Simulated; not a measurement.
# Bi2Cm2, a composed functional: a self-consistent calculation at fixed positions

Program: an electronic-structure code (development build), plane waves with its own PAW datasets. The cell is strained, with displaced atoms. It was generated, and needn't be a real material.

## Input

Lengths are in Å, energies in eV and positions fractional. Keys for the starting density, mixing and convergence are left out.

```yaml
crystal:
  lattice:
    - [-3.316269, 6.46887, 3.179684]
    - [3.116363, -0.032101, 3.04398]
    - [3.194587, 3.228756, -0.110324]
  atoms:
    - { symbol: Bi, position: [0.017498, 0.994941, 0.020267] }
    - { symbol: Bi, position: [0.495571, 0.494677, 0.004138] }
    - { symbol: Cm, position: [0.231782, 0.757291, 0.509474] }
    - { symbol: Cm, position: [0.75292, 0.245685, 0.490044] }
kpoints:
  mp_grid: { grid: [3, 5, 5], shift: [0.0, 0.0, 0.5] }
magnetization:
  spin_polarized: false
scf:
  occupations: { method: fermi_dirac, width: 0.019 }
  lower_state_search: standard
hamiltonian:
  pseudopotentials: { kind: paw }
  xc: { exchange: r2scan, correlation: pbe }
basis:
  ecutwfc: 500
```

## Result

- Free energy: -57205.4420 eV per cell, -14301.3605 eV per atom (its zero depends on the PAW datasets)
- Energy extrapolated to zero smearing: -57205.4395 eV per cell
- Valence electrons: 66
- k-points at the start of the run: 38
- Spin: not polarised

Electrons near each atom are the smooth valence density's integral over a sphere (radii in Å: Bi 1.40, Cm 1.40). The spheres may overlap, only waves up to 11 Å⁻¹ are summed, and the values aren't ionic charges.

| Atom | Electrons |
|---|---|
| Bi 1 | 13.13 |
| Bi 2 | 13.03 |
| Cm 3 | 15.46 |
| Cm 4 | 15.40 |

Long-wave Fourier components of the smooth valence density, as its integral over the cell times exp(-iG·r), in electrons:

| h k l | d, Å | Re | Im |
|---|---|---|---|
| 1 0 0 | 7.492 | 2.03 | -1.76 |
| 1 0 1 | 3.918 | -0.40 | -2.42 |
| 0 1 1 | 3.786 | -2.33 | -1.01 |
| 0 0 1 | 3.763 | -3.79 | -1.54 |
| 0 1 0 | 3.753 | 0.87 | -0.02 |
| 2 0 0 | 3.746 | -3.63 | -3.82 |
| 1 -1 0 | 3.639 | -3.59 | -2.72 |
| 1 1 1 | 3.590 | -3.81 | -2.52 |
| 2 0 1 | 3.239 | 37.2 | -0.67 |
| 1 -1 -1 | 3.202 | 37.2 | 1.18 |
| 1 1 0 | 3.129 | 36.5 | 0.63 |
| 1 0 -1 | 2.992 | -2.42 | -0.41 |
| 2 -1 0 | 2.940 | -3.41 | -2.45 |
| 2 1 1 | 2.874 | -0.99 | -2.89 |

This state isn't known to be the ground state.
